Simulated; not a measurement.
# NbCrF6, r2SCAN: a self-consistent calculation at fixed positions

Program: an electronic-structure code (development build), plane waves with its own PAW datasets. The cell is a slab in vacuum. It was generated, and needn't be a real material.

## Input

Lengths are in Å, energies in eV and positions fractional. Keys for the starting density, mixing and convergence are left out.

```yaml
crystal:
  lattice:
    - [5.624806, 0.0, 0.0]
    - [2.779334, -5.097824, 0.0]
    - [0.0, 0.0, 20.56840664]
  atoms:
    - { symbol: Nb, position: [0.752934, 0.650887, 0.58674485], spin: 1.0 }
    - { symbol: Cr, position: [0.378815, 0.339923, 0.47557246], spin: -3.0 }
    - { symbol: F, position: [0.220617, 0.174509, 0.42135565], spin: 0.0 }
    - { symbol: F, position: [0.064479, 0.485394, 0.53566064], spin: 0.0 }
    - { symbol: F, position: [0.587824, 0.496361, 0.53467762], spin: 0.0 }
    - { symbol: F, position: [0.733022, 0.173859, 0.42018989], spin: 0.0 }
    - { symbol: F, position: [0.179884, 0.7475, 0.41325515], spin: 0.0 }
    - { symbol: F, position: [0.593493, 0.938602, 0.54301915], spin: 0.0 }
kpoints:
  mp_grid: { grid: [4, 4, 1], shift: [0.5, 0.5, 0.0] }
magnetization:
  spin_polarized: true
scf:
  occupations: { method: fermi_dirac }
hamiltonian:
  pseudopotentials: { kind: paw }
  xc: r2scan
efield:
  axis: 3
  dipole_correction: true
  amplitude: -0.182
basis:
  ecutwfc: 500
```

## Result

- Free energy: -12799.8263 eV per cell, -1599.9783 eV per atom (its zero depends on the PAW datasets)
- Energy extrapolated to zero smearing: -12799.7344 eV per cell
- Valence electrons: 69
- k-points at the start of the run: 8
- Spin: collinear
- Total spin moment of the cell: about -0.1 μB

Electrons near each atom are the smooth valence density's integral over a sphere (radii in Å: Nb 1.40, Cr 1.40, F 0.96). The spheres may overlap, only waves up to 11 Å⁻¹ are summed, and the values aren't ionic charges. The spin moments are the program's own, from other spheres that don't overlap.

| Atom | Electrons | Spin moment, μB |
|---|---|---|
| Nb 1 | 12.25 | 0.61 |
| Cr 2 | 12.96 | -2.62 |
| F 3 | 6.60 | 0.07 |
| F 4 | 6.83 | 0.03 |
| F 5 | 6.78 | 0.04 |
| F 6 | 6.55 | 0.20 |
| F 7 | 6.44 | 0.49 |
| F 8 | 6.86 | 0.02 |

Long-wave Fourier components of the smooth valence density, as its integral over the cell times exp(-iG·r), in electrons:

| h k l | d, Å | Re | Im |
|---|---|---|---|
| 0 0 1 | 20.568 | -63.0 | -1.11 |
| 0 0 2 | 10.284 | 47.0 | 1.99 |
| 0 0 3 | 6.856 | -26.1 | -1.98 |
| 0 0 4 | 5.142 | 6.14 | 0.35 |
| 0 1 0 | 5.098 | -13.1 | -5.16 |
| 0 1 1 | 4.948 | 4.36 | -0.29 |
| 0 1 -1 | 4.948 | 20.8 | 12.0 |
| 1 0 0 | 4.939 | -9.82 | 0.52 |
| 1 1 0 | 4.912 | -10.9 | 8.12 |
| 1 0 1 | 4.802 | -0.32 | -1.44 |
| 1 0 -1 | 4.802 | 20.2 | 1.90 |
| 1 1 1 | 4.777 | 16.0 | -17.1 |
| 1 1 -1 | 4.777 | 4.52 | 0.34 |
| 0 1 2 | 4.567 | 2.95 | 2.93 |

This state isn't known to be the ground state.
